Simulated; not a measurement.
# UNaO4, B3LYP: a self-consistent calculation at fixed positions

Program: an electronic-structure code (development build), plane waves with its own PAW datasets. The cell matches entry 9001846 of the Crystallography Open Database, at 1.001 times its volume per atom.

## Input

Lengths are in Å, energies in eV and positions fractional. Keys for the starting density, mixing and convergence are left out.

```yaml
crystal:
  lattice:
    - [1.97753985, 1.14173168, 5.88827744]
    - [-1.97753985, 1.14173168, 5.88827744]
    - [0.0, -2.28346336, 5.88827744]
  atoms:
    - { symbol: U, position: [0.0, 0.0, 0.0], spin: 2.0 }
    - { symbol: Na, position: [0.5, 0.5, 0.5] }
    - { symbol: O, position: [0.1069, 0.1069, 0.1069] }
    - { symbol: O, position: [0.8931, 0.8931, 0.8931] }
    - { symbol: O, position: [0.3488, 0.3488, 0.3488] }
    - { symbol: O, position: [0.6512, 0.6512, 0.6512] }
kpoints:
  mp_grid: { grid: [5, 5, 5], shift: [0, 0, 0] }
magnetization:
  spin_polarized: true
scf:
  occupations: { method: fermi_dirac }
hamiltonian:
  pseudopotentials: { kind: paw }
  xc: b3lyp
basis:
  ecutwfc: 420
```

## Result

- Free energy: -17873.3048 eV per cell, -2978.8841 eV per atom (its zero depends on the PAW datasets)
- Energy extrapolated to zero smearing: -17873.2982 eV per cell
- Valence electrons: 47
- k-points at the start of the run: 19
- Spin: collinear
- Total spin moment of the cell: about 1.0 μB

Electrons near each atom are the smooth valence density's integral over a sphere (radii in Å: U 1.40, Na 1.40, O 0.95). The spheres may overlap, only waves up to 11 Å⁻¹ are summed, and the values aren't ionic charges. The spin moments are the program's own, from other spheres that don't overlap.

| Atom | Electrons | Spin moment, μB |
|---|---|---|
| U 1 | 11.58 | -0.03 |
| Na 2 | 8.27 | 0.00 |
| O 3 | 5.77 | 0.04 |
| O 4 | 5.77 | 0.04 |
| O 5 | 5.67 | 0.48 |
| O 6 | 5.67 | 0.48 |

Long-wave Fourier components of the smooth valence density, as the integral over the cell of the density times exp(-iG·r), in electrons:

| h k l | d, Å | Re | Im |
|---|---|---|---|
| 1 1 1 | 5.888 | 8.24 | 0.00 |
| 0 1 0 | 3.363 | 1.34 | 0.00 |
| 1 0 0 | 3.363 | 1.34 | 0.00 |
| 0 0 1 | 3.363 | 1.34 | 0.00 |
| 0 1 1 | 3.193 | 11.8 | 0.00 |
| 1 1 0 | 3.193 | 11.8 | 0.00 |
| 1 0 1 | 3.193 | 11.8 | 0.00 |
| 2 2 2 | 2.944 | 13.4 | 0.00 |
| 1 2 1 | 2.707 | -3.34 | 0.00 |
| 1 1 2 | 2.707 | -3.34 | 0.00 |
| 2 1 1 | 2.707 | -3.34 | 0.00 |
| 1 2 2 | 2.459 | -10.4 | 0.00 |
| 2 2 1 | 2.459 | -10.4 | 0.00 |
| 2 1 2 | 2.459 | -10.4 | 0.00 |

This state isn't known to be the ground state. An open f shell has many self-consistent states, and a run often ends in a higher one.
